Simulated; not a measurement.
# Ag2, PBE: a self-consistent calculation at fixed positions

Program: an electronic-structure code (development build), plane waves with its own PAW datasets. The cell is a crystal's, with a point defect. It was generated, and needn't be a real material.

## Input

Lengths are in Å, energies in eV and positions fractional. Keys for the starting density, mixing and convergence are left out.

```yaml
crystal:
  lattice:
    - [-0.01956, 3.618522, 0.133]
    - [3.732438, -0.01956, -0.00152]
    - [1.858334, 1.633617, -4.564353]
  atoms:
    - { symbol: Ag, position: [0.360012, 0.328193, 0.333217] }
    - { symbol: Ag, position: [0.658079, 0.743678, 0.591768] }
kpoints:
  mp_grid: { grid: [5, 5, 4], shift: [0.0, 0.5, 0.5] }
magnetization:
  spin_polarized: false
scf:
  occupations: { method: fermi_dirac }
  lower_state_search: "off"
hamiltonian:
  pseudopotentials: { kind: paw }
  xc: pbe
basis:
  ecutwfc: 420
```

## Result

- Free energy: -15179.6667 eV per cell, -7589.8334 eV per atom (its zero depends on the PAW datasets)
- Energy extrapolated to zero smearing: -15179.6562 eV per cell
- Valence electrons: 38
- k-points at the start of the run: 50
- Spin: not polarised

Electrons near each atom are the smooth valence density's integral over a sphere (radii in Å: Ag 1.40). The spheres may overlap, only waves up to 11 Å⁻¹ are summed, and the values aren't ionic charges.

| Atom | Electrons |
|---|---|
| Ag 1 | 17.93 |
| Ag 2 | 17.92 |

Long-wave Fourier components of the smooth valence density, as its integral over the cell times exp(-iG·r), in electrons:

| h k l | d, Å | Re | Im |
|---|---|---|---|
| 0 0 1 | 4.621 | -21.2 | -5.08 |
| 0 1 1 | 3.461 | -14.3 | -0.14 |
| 0 1 0 | 3.460 | -7.00 | 1.61 |
| 1 0 0 | 3.449 | -16.3 | 0.93 |
| 1 0 1 | 3.284 | -4.56 | -0.82 |
| 1 -1 0 | 2.609 | 20.7 | 3.54 |
| 1 1 1 | 2.582 | 22.2 | -1.04 |
| 1 0 -1 | 2.432 | 20.1 | -6.05 |
| 0 1 2 | 2.376 | 19.6 | 4.91 |
| 0 1 -1 | 2.376 | 16.3 | -8.09 |
| 1 -1 -1 | 2.325 | -7.61 | 0.51 |
| 0 0 2 | 2.310 | -0.88 | -0.45 |
| 1 1 0 | 2.305 | -11.9 | 3.46 |
| 1 0 2 | 2.264 | 15.0 | 6.60 |

This state isn't known to be the ground state.
